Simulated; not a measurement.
# Er2F6, a composed functional: a self-consistent calculation at fixed positions

Program: an electronic-structure code (development build), plane waves with its own PAW datasets. The cell is a known structure type with other elements put in, at an estimated volume. It was generated, and needn't be a real material.

## Input

Lengths are in Å, energies in eV and positions fractional. Keys for the starting density, mixing and convergence are left out.

```yaml
crystal:
  lattice:
    - [5.56985215, 0.0, 0.0]
    - [-2.78492657, 4.82363721, 0.0]
    - [-2.78492657, 1.60787874, 4.84510235]
  atoms:
    - { symbol: Er, position: [0.0, 0.0, 0.0] }
    - { symbol: Er, position: [0.5, 0.5, 0.5] }
    - { symbol: F, position: [0.144, 0.25, 0.25] }
    - { symbol: F, position: [0.75, 0.644, 0.25] }
    - { symbol: F, position: [0.356, 0.856, 0.25] }
    - { symbol: F, position: [0.856, 0.75, 0.75] }
    - { symbol: F, position: [0.25, 0.356, 0.75] }
    - { symbol: F, position: [0.644, 0.144, 0.75] }
kpoints:
  mp_grid: { grid: [4, 4, 4], shift: [0.0, 0.0, 0.0] }
magnetization:
  spin_polarized: false
scf:
  occupations: { method: tetrahedron }
  lower_state_search: "off"
hamiltonian:
  pseudopotentials: { kind: paw }
  xc: { exchange: slater, correlation: lda }
basis:
  ecutwfc: 420
```

## Result

- Free energy: -28497.5424 eV per cell, -3562.1928 eV per atom (its zero depends on the PAW datasets)
- Valence electrons: 86
- k-points at the start of the run: 13
- Spin: not polarised

Electrons near each atom are the smooth valence density's integral over a sphere (radii in Å: Er 1.40, F 0.96). The spheres may overlap, only waves up to 11 Å⁻¹ are summed, and the values aren't ionic charges.

| Atom | Electrons |
|---|---|
| Er 1 | 20.38 |
| Er 2 | 20.38 |
| F 3 | 6.73 |
| F 4 | 6.73 |
| F 5 | 6.73 |
| F 6 | 6.73 |
| F 7 | 6.73 |
| F 8 | 6.73 |

Long-wave Fourier components of the smooth valence density, as the integral over the cell of the density times exp(-iG·r), in electrons:

| h k l | d, Å | Re | Im |
|---|---|---|---|
| 0 1 1 | 4.019 | 40.7 | 0.00 |
| 1 0 -1 | 4.019 | 40.7 | 0.00 |
| 1 -1 0 | 4.019 | 40.7 | 0.00 |
| 0 1 -1 | 2.902 | 22.1 | 0.00 |
| 1 0 1 | 2.902 | 22.1 | 0.00 |
| 1 -1 -2 | 2.902 | 22.1 | 0.00 |
| 1 1 0 | 2.785 | 13.5 | 0.00 |
| 1 -2 -1 | 2.785 | 13.5 | 0.00 |
| 2 -1 -1 | 2.785 | 13.5 | 0.00 |
| 0 0 2 | 2.423 | -3.88 | 0.00 |
| 1 1 1 | 2.414 | -21.0 | 0.00 |
| 1 1 -1 | 2.414 | 21.0 | 0.00 |
| 1 -2 0 | 2.414 | -21.0 | 0.00 |
| 1 -2 -2 | 2.414 | 21.0 | 0.00 |

This state isn't known to be the ground state. Spin polarisation was switched off, and a magnetic state may lie much lower.
